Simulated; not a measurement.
# Y2C2I2, PBE: a self-consistent calculation at fixed positions

Program: an electronic-structure code (development build), plane waves with its own PAW datasets. The cell is strained, with displaced atoms. It was generated, and needn't be a real material.

## Input

Lengths are in Å, energies in eV and positions fractional. Keys for the starting density, mixing and convergence are left out.

```yaml
crystal:
  lattice:
    - [0.001754, 3.739841, -0.027235]
    - [3.549142, -1.868293, -0.017902]
    - [0.627078, 0.073497, -10.392938]
  atoms:
    - { symbol: "Y", position: [0.130079, 0.322796, 0.860823] }
    - { symbol: "Y", position: [0.876078, 0.701281, 0.142174] }
    - { symbol: C, position: [0.406212, 0.836176, 0.966019] }
    - { symbol: C, position: [0.570998, 0.143616, 0.03989] }
    - { symbol: I, position: [0.180467, 0.346667, 0.334074] }
    - { symbol: I, position: [0.805312, 0.600126, 0.658544] }
kpoints:
  mp_grid: { grid: [5, 5, 2], shift: [0.0, 0.5, 0.0] }
magnetization:
  spin_polarized: false
scf:
  occupations: { method: gaussian, width: 0.0103 }
  lower_state_search: "off"
hamiltonian:
  pseudopotentials: { kind: paw }
  xc: pbe
basis:
  ecutwfc: 420
```

## Result

- Free energy: -23229.7060 eV per cell, -3871.6177 eV per atom (its zero depends on the PAW datasets)
- Energy extrapolated to zero smearing: -23229.7059 eV per cell
- Valence electrons: 64
- k-points at the start of the run: 26
- Spin: not polarised

Electrons near each atom are the smooth valence density's integral over a sphere (radii in Å: Y 1.40, C 1.06, I 1.40). The spheres may overlap, only waves up to 11 Å⁻¹ are summed, and the values aren't ionic charges.

| Atom | Electrons |
|---|---|
| Y 1 | 9.05 |
| Y 2 | 9.02 |
| C 3 | 4.15 |
| C 4 | 4.12 |
| I 5 | 15.21 |
| I 6 | 15.20 |

Long-wave Fourier components of the smooth valence density, as its integral over the cell times exp(-iG·r), in electrons:

| h k l | d, Å | Re | Im |
|---|---|---|---|
| 0 0 1 | 10.386 | 3.43 | -0.65 |
| 0 0 2 | 5.193 | -9.74 | -0.77 |
| 0 1 0 | 3.542 | -17.6 | -2.15 |
| 0 0 3 | 3.462 | 16.0 | 1.65 |
| 0 1 1 | 3.425 | 2.11 | -1.45 |
| 1 0 0 | 3.307 | 12.0 | -0.11 |
| 1 -1 0 | 3.307 | 8.49 | -0.82 |
| 0 1 -1 | 3.284 | 13.8 | 4.11 |
| 1 0 1 | 3.193 | -13.4 | -1.95 |
| 1 -1 -1 | 3.169 | -13.9 | 3.66 |
| 1 -1 1 | 3.133 | 2.15 | -1.40 |
| 1 0 -1 | 3.111 | 6.36 | -0.16 |
| 0 1 2 | 3.025 | 29.8 | 3.15 |
| 1 0 2 | 2.848 | 15.7 | 0.84 |

This state isn't known to be the ground state.
